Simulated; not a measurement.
# P, a composed functional: a self-consistent calculation at fixed positions

Program: an electronic-structure code (development build), plane waves with its own PAW datasets. The system is an isolated atom, molecule or cluster in a periodic box.

## Input

Lengths are in Å, energies in eV and positions fractional. Keys for the starting density, mixing and convergence are left out.

```yaml
crystal:
  lattice:
    - [8.907949, 0.0, 0.0]
    - [0.0, 8.907949, 0.0]
    - [0.0, 0.0, 8.907949]
  atoms:
    - { symbol: P, position: [0.5, 0.5, 0.5], spin: 3.0 }
kpoints:
  mp_grid: { grid: [1, 1, 1], shift: [0, 0, 0] }
magnetization:
  spin_polarized: true
scf:
  occupations: { method: methfessel_paxton, width: 0.0264 }
hamiltonian:
  pseudopotentials: { kind: paw }
  xc: { preset: r2scan0, exx: 0.088 }
basis:
  ecutwfc: 500
```

## Result

- Free energy: -755.7458 eV per cell, -755.7458 eV per atom (its zero depends on the PAW datasets)
- Valence electrons: 5
- k-points at the start of the run: 1
- Spin: collinear
- Total spin moment of the cell: about 3.0 μB

Electrons near each atom are the smooth valence density's integral over a sphere (radii in Å: P 1.39). The spheres may overlap, only waves up to 11 Å⁻¹ are summed, and the values aren't ionic charges. The spin moments are the program's own, from other spheres that don't overlap.

| Atom | Electrons | Spin moment, μB |
|---|---|---|
| P 1 | 3.74 | 3.00 |

Long-wave Fourier components of the smooth valence density, as its integral over the cell times exp(-iG·r), in electrons:

| h k l | d, Å | Re | Im |
|---|---|---|---|
| 0 0 1 | 8.908 | -4.40 | 0.00 |
| 0 1 0 | 8.908 | -4.40 | 0.00 |
| 1 0 0 | 8.908 | -4.40 | 0.00 |
| 0 1 1 | 6.299 | 3.88 | 0.00 |
| 0 1 -1 | 6.299 | 3.88 | 0.00 |
| 1 0 1 | 6.299 | 3.88 | 0.00 |
| 1 0 -1 | 6.299 | 3.88 | 0.00 |
| 1 1 0 | 6.299 | 3.88 | 0.00 |
| 1 -1 0 | 6.299 | 3.88 | 0.00 |
| 1 1 1 | 5.143 | -3.43 | 0.00 |
| 1 1 -1 | 5.143 | -3.43 | 0.00 |
| 1 -1 1 | 5.143 | -3.43 | 0.00 |
| 1 -1 -1 | 5.143 | -3.43 | 0.00 |
| 0 0 2 | 4.454 | 3.03 | 0.00 |

This state isn't known to be the ground state.
